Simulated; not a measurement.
# Sr2MoBrF6, PBE: a self-consistent calculation at fixed positions

Program: an electronic-structure code (development build), plane waves with its own PAW datasets. The cell is disordered. It was generated, and needn't be a real material.

## Input

Lengths are in Å, energies in eV and positions fractional. Keys for the starting density, mixing and convergence are left out.

```yaml
crystal:
  lattice:
    - [5.115343, 0.616915, -0.376383]
    - [-0.684611, 5.857279, -0.560973]
    - [-0.005404, 0.199053, 5.373662]
  atoms:
    - { symbol: Sr, position: [0.598131, 0.414624, 0.73639] }
    - { symbol: Sr, position: [0.147726, 0.312242, 0.199037] }
    - { symbol: Mo, position: [0.745889, 0.784759, 0.326295] }
    - { symbol: Br, position: [0.045132, 0.066439, 0.676045] }
    - { symbol: F, position: [0.105295, 0.613963, 0.844935] }
    - { symbol: F, position: [0.672884, 0.184898, 0.3031] }
    - { symbol: F, position: [0.398675, 0.761815, 0.004011] }
    - { symbol: F, position: [0.207323, 0.863729, 0.365878] }
    - { symbol: F, position: [0.551033, 0.865882, 0.747011] }
    - { symbol: F, position: [0.559811, 0.036792, 0.025258] }
kpoints:
  mp_grid: { grid: [4, 3, 4], shift: [0.0, 0.5, 0.5] }
magnetization:
  spin_polarized: false
scf:
  occupations: { method: fermi_dirac }
  lower_state_search: "off"
hamiltonian:
  pseudopotentials: { kind: paw }
  xc: pbe
basis:
  ecutwfc: 420
```

## Result

- Free energy: -19670.3596 eV per cell, -1967.0360 eV per atom (its zero depends on the PAW datasets)
- Energy extrapolated to zero smearing: -19670.2035 eV per cell
- Valence electrons: 83
- k-points at the start of the run: 24
- Spin: not polarised

Electrons near each atom are the smooth valence density's integral over a sphere (radii in Å: Sr 1.40, Mo 1.40, Br 1.40, F 0.96). The spheres may overlap, only waves up to 11 Å⁻¹ are summed, and the values aren't ionic charges.

| Atom | Electrons |
|---|---|
| Sr 1 | 7.99 |
| Sr 2 | 7.97 |
| Mo 3 | 12.01 |
| Br 4 | 6.18 |
| F 5 | 6.62 |
| F 6 | 6.69 |
| F 7 | 6.65 |
| F 8 | 6.65 |
| F 9 | 6.63 |
| F 10 | 6.68 |

Long-wave Fourier components of the smooth valence density, as its integral over the cell times exp(-iG·r), in electrons:

| h k l | d, Å | Re | Im |
|---|---|---|---|
| 0 1 0 | 5.914 | 11.3 | 11.3 |
| 0 0 1 | 5.356 | 4.09 | -4.99 |
| 1 0 0 | 5.154 | -10.3 | 4.03 |
| 0 1 -1 | 4.088 | -0.83 | 7.96 |
| 1 1 0 | 3.898 | -4.67 | 0.39 |
| 1 -1 0 | 3.873 | -9.31 | 7.68 |
| 0 1 1 | 3.861 | -5.02 | -6.63 |
| 1 0 -1 | 3.848 | -11.3 | -3.51 |
| 1 0 1 | 3.592 | -3.97 | -10.2 |
| 1 1 -1 | 3.296 | -9.46 | -4.98 |
| 1 -1 -1 | 3.160 | -13.7 | 11.4 |
| 1 -1 1 | 3.117 | -11.5 | 5.70 |
| 1 1 1 | 3.025 | -2.66 | 7.36 |
| 0 2 0 | 2.957 | -10.9 | 7.74 |

This state isn't known to be the ground state.
